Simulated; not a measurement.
# Zn4Se4, r2SCAN: a self-consistent calculation at fixed positions

Program: an electronic-structure code (development build), plane waves with its own PAW datasets. The cell is a crystal's, with a point defect. It was generated, and needn't be a real material.

## Input

Lengths are in Å, energies in eV and positions fractional. Keys for the starting density, mixing and convergence are left out.

```yaml
crystal:
  lattice:
    - [-2.937792, 0.026198, 3.019042]
    - [3.009971, -6.062005, 3.038825]
    - [2.772735, 5.877165, 2.90638]
  atoms:
    - { symbol: Zn, position: [0.017749, 0.121471, 0.363898] }
    - { symbol: Zn, position: [0.98324, 0.602041, 0.860707] }
    - { symbol: Se, position: [0.501989, 0.137365, 0.89694] }
    - { symbol: Zn, position: [0.512429, 0.631374, 0.347378] }
    - { symbol: Zn, position: [0.985332, 0.990701, 0.000604] }
    - { symbol: Se, position: [0.010079, 0.500481, 0.487367] }
    - { symbol: Se, position: [0.501811, 0.012707, 0.502425] }
    - { symbol: Se, position: [0.495331, 0.50261, 0.989237] }
kpoints:
  mp_grid: { grid: [4, 3, 3], shift: [0.0, 0.0, 0.5] }
magnetization:
  spin_polarized: false
scf:
  occupations: { method: fermi_dirac, width: 0.0113 }
  lower_state_search: "off"
hamiltonian:
  pseudopotentials: { kind: paw }
  xc: r2scan
basis:
  ecutwfc: 500
```

## Result

- Free energy: -35217.0223 eV per cell, -4402.1278 eV per atom (its zero depends on the PAW datasets)
- Energy extrapolated to zero smearing: -35217.0217 eV per cell
- Valence electrons: 112
- k-points at the start of the run: 19
- Spin: not polarised

Electrons near each atom are the smooth valence density's integral over a sphere (radii in Å: Zn 1.40, Se 1.40). The spheres may overlap, only waves up to 11 Å⁻¹ are summed, and the values aren't ionic charges.

| Atom | Electrons |
|---|---|
| Zn 1 | 11.13 |
| Zn 2 | 11.15 |
| Se 3 | 14.95 |
| Zn 4 | 11.09 |
| Zn 5 | 11.15 |
| Se 6 | 15.05 |
| Se 7 | 14.99 |
| Se 8 | 15.12 |

Long-wave Fourier components of the smooth valence density, as its integral over the cell times exp(-iG·r), in electrons:

| h k l | d, Å | Re | Im |
|---|---|---|---|
| 0 1 0 | 6.951 | -2.47 | -4.30 |
| 0 0 1 | 6.667 | 1.52 | -0.06 |
| 0 1 -1 | 5.965 | -4.90 | -1.61 |
| 1 0 0 | 4.211 | -6.36 | 0.71 |
| 0 1 1 | 4.142 | -0.01 | -2.54 |
| 0 2 -1 | 3.649 | -2.13 | -2.32 |
| 1 1 0 | 3.627 | -6.96 | 3.13 |
| 1 0 1 | 3.609 | -8.38 | 0.46 |
| 1 -1 0 | 3.577 | -3.46 | -2.72 |
| 0 1 -2 | 3.524 | -1.34 | -2.00 |
| 1 0 -1 | 3.513 | -6.12 | 3.74 |
| 0 2 0 | 3.475 | 44.9 | -39.6 |
| 1 -1 1 | 3.462 | 44.7 | -36.2 |
| 1 1 -1 | 3.418 | 46.0 | 36.1 |

This state isn't known to be the ground state.
